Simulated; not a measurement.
# K2BrWO6, a composed functional: a self-consistent calculation at fixed positions

Program: an electronic-structure code (development build), plane waves with its own PAW datasets. The cell is a known structure type with other elements put in, then strained and with its atoms displaced. It was generated, and needn't be a real material.

## Input

Lengths are in Å, energies in eV and positions fractional. Keys for the starting density, mixing and convergence are left out.

```yaml
crystal:
  lattice:
    - [0.23834, 3.939303, 4.123571]
    - [4.49155, -0.036929, 4.39884]
    - [4.371098, 4.094121, 0.083523]
  atoms:
    - { symbol: K, position: [0.257958, 0.232093, 0.25404] }
    - { symbol: K, position: [0.75299, 0.744054, 0.747701] }
    - { symbol: Br, position: [0.992105, 0.992524, 0.002585] }
    - { symbol: W, position: [0.503296, 0.504671, 0.498502] }
    - { symbol: O, position: [0.727252, 0.265933, 0.255542] }
    - { symbol: O, position: [0.277913, 0.74653, 0.250582] }
    - { symbol: O, position: [0.26726, 0.735746, 0.732377] }
    - { symbol: O, position: [0.727552, 0.265289, 0.739147] }
    - { symbol: O, position: [0.271971, 0.267403, 0.737789] }
    - { symbol: O, position: [0.754827, 0.734387, 0.255523] }
kpoints:
  mp_grid: { grid: [4, 4, 4], shift: [0.5, 0.0, 0.0] }
magnetization:
  spin_polarized: false
scf:
  occupations: { method: fermi_dirac, width: 0.0114 }
  lower_state_search: "off"
hamiltonian:
  pseudopotentials: { kind: paw }
  xc: { exchange: r2scan, correlation: pbesol }
basis:
  ecutwfc: 500
```

## Result

- Free energy: -19714.6936 eV per cell, -1971.4694 eV per atom (its zero depends on the PAW datasets)
- Energy extrapolated to zero smearing: -19714.6926 eV per cell
- Valence electrons: 75
- k-points at the start of the run: 32
- Spin: not polarised

Electrons near each atom are the smooth valence density's integral over a sphere (radii in Å: K 1.40, Br 1.40, W 1.40, O 0.95). The spheres may overlap, only waves up to 11 Å⁻¹ are summed, and the values aren't ionic charges.

| Atom | Electrons |
|---|---|
| K 1 | 7.86 |
| K 2 | 7.86 |
| Br 3 | 5.79 |
| W 4 | 12.87 |
| O 5 | 5.57 |
| O 6 | 5.67 |
| O 7 | 5.62 |
| O 8 | 5.70 |
| O 9 | 5.61 |
| O 10 | 5.62 |

Long-wave Fourier components of the smooth valence density, as its integral over the cell times exp(-iG·r), in electrons:

| h k l | d, Å | Re | Im |
|---|---|---|---|
| 0 1 0 | 4.989 | -8.06 | 0.55 |
| 1 1 1 | 4.925 | -8.80 | 0.80 |
| 0 0 1 | 4.818 | -7.75 | -0.20 |
| 1 0 0 | 4.577 | -9.43 | 0.43 |
| 0 1 1 | 4.299 | 11.2 | -1.22 |
| 1 1 0 | 4.205 | 11.1 | -0.11 |
| 1 0 1 | 4.030 | 11.0 | 0.30 |
| 1 2 1 | 3.142 | 11.4 | 0.71 |
| 1 1 2 | 2.987 | 10.8 | -1.08 |
| 0 1 -1 | 2.982 | 10.7 | 1.18 |
| 1 -1 0 | 2.896 | 10.4 | -2.03 |
| 1 0 -1 | 2.886 | 10.1 | 0.35 |
| 2 1 1 | 2.842 | 10.4 | 2.12 |
| 1 2 2 | 2.645 | -4.38 | 0.82 |

This state isn't known to be the ground state.
